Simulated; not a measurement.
# N4Ge4Ca12, r2SCAN: a self-consistent calculation at fixed positions

Program: an electronic-structure code (development build), plane waves with its own PAW datasets. The cell is strained, with displaced atoms. It was generated, and needn't be a real material.

## Input

Lengths are in Å, energies in eV and positions fractional. Keys for the starting density, mixing and convergence are left out.

```yaml
crystal:
  lattice:
    - [9.764533, 5.009905, -0.254897]
    - [0.177784, 9.664241, -0.16062]
    - [-0.087294, -0.08031, 4.908022]
  atoms:
    - { symbol: "N", position: [0.248128, 0.126018, 0.500884] }
    - { symbol: "N", position: [0.251191, 0.623818, 0.504154] }
    - { symbol: "N", position: [0.752324, 0.37416, 0.507462] }
    - { symbol: "N", position: [0.751624, 0.875452, 0.499885] }
    - { symbol: Ge, position: [0.002408, 0.994671, 0.999052] }
    - { symbol: Ge, position: [0.9993, 0.498787, 0.000251] }
    - { symbol: Ge, position: [0.500888, 0.248972, 0.999455] }
    - { symbol: Ge, position: [0.499624, 0.749075, 0.003188] }
    - { symbol: Ca, position: [0.992542, 0.250417, 0.490541] }
    - { symbol: Ca, position: [0.995637, 0.747995, 0.507507] }
    - { symbol: Ca, position: [0.498852, 0.000315, 0.491535] }
    - { symbol: Ca, position: [0.507368, 0.493501, 0.49651] }
    - { symbol: Ca, position: [0.250985, 0.376216, 0.5051] }
    - { symbol: Ca, position: [0.244126, 0.878001, 0.506039] }
    - { symbol: Ca, position: [0.748202, 0.123045, 0.502851] }
    - { symbol: Ca, position: [0.744971, 0.629804, 0.507796] }
    - { symbol: Ca, position: [0.254087, 0.124342, 0.003125] }
    - { symbol: Ca, position: [0.252804, 0.624681, 0.999007] }
    - { symbol: Ca, position: [0.752095, 0.374249, 0.993336] }
    - { symbol: Ca, position: [0.748353, 0.877215, 0.00441] }
kpoints:
  mp_grid: { grid: [2, 2, 4], shift: [0.0, 0.0, 0.0] }
magnetization:
  spin_polarized: false
scf:
  occupations: { method: fermi_dirac, width: 0.0103 }
  lower_state_search: "off"
hamiltonian:
  pseudopotentials: { kind: paw }
  xc: r2scan
basis:
  ecutwfc: 500
```

## Result

- Free energy: -40627.8847 eV per cell, -2031.3942 eV per atom (its zero depends on the PAW datasets)
- Energy extrapolated to zero smearing: -40627.8798 eV per cell
- Valence electrons: 196
- k-points at the start of the run: 12
- Spin: not polarised

Electrons near each atom are the smooth valence density's integral over a sphere (radii in Å: N 1.02, Ge 1.40, Ca 1.40). The spheres may overlap, only waves up to 11 Å⁻¹ are summed, and the values aren't ionic charges.

| Atom | Electrons |
|---|---|
| N 1 | 4.77 |
| N 2 | 4.77 |
| N 3 | 4.81 |
| N 4 | 4.80 |
| Ge 5 | 12.78 |
| Ge 6 | 12.77 |
| Ge 7 | 12.80 |
| Ge 8 | 12.78 |
| Ca 9 | 8.51 |
| Ca 10 | 8.49 |
| Ca 11 | 8.48 |
| Ca 12 | 8.49 |
| Ca 13 | 8.49 |
| Ca 14 | 8.49 |
| Ca 15 | 8.50 |
| Ca 16 | 8.49 |
| Ca 17 | 8.48 |
| Ca 18 | 8.48 |
| Ca 19 | 8.49 |
| Ca 20 | 8.48 |

Long-wave Fourier components of the smooth valence density, as its integral over the cell times exp(-iG·r), in electrons:

| h k l | d, Å | Re | Im |
|---|---|---|---|
| 1 0 0 | 9.666 | -0.35 | 0.94 |
| 1 1 0 | 8.765 | 0.17 | 0.34 |
| 0 1 0 | 8.517 | 0.33 | -0.03 |
| 2 1 0 | 5.451 | 0.60 | -0.24 |
| 1 -1 0 | 5.273 | 0.00 | -0.94 |
| 0 0 1 | 4.904 | -0.85 | 0.60 |
| 2 0 0 | 4.833 | -0.79 | -0.02 |
| 1 2 0 | 4.828 | -0.76 | 0.46 |
| 1 0 -1 | 4.436 | -0.12 | -1.62 |
| 2 2 0 | 4.382 | -0.16 | -0.72 |
| 1 1 -1 | 4.364 | 0.47 | -0.98 |
| 1 0 1 | 4.313 | -0.57 | -0.19 |
| 0 1 -1 | 4.274 | 0.35 | 1.39 |
| 0 2 0 | 4.258 | 0.27 | 1.08 |

This state isn't known to be the ground state.
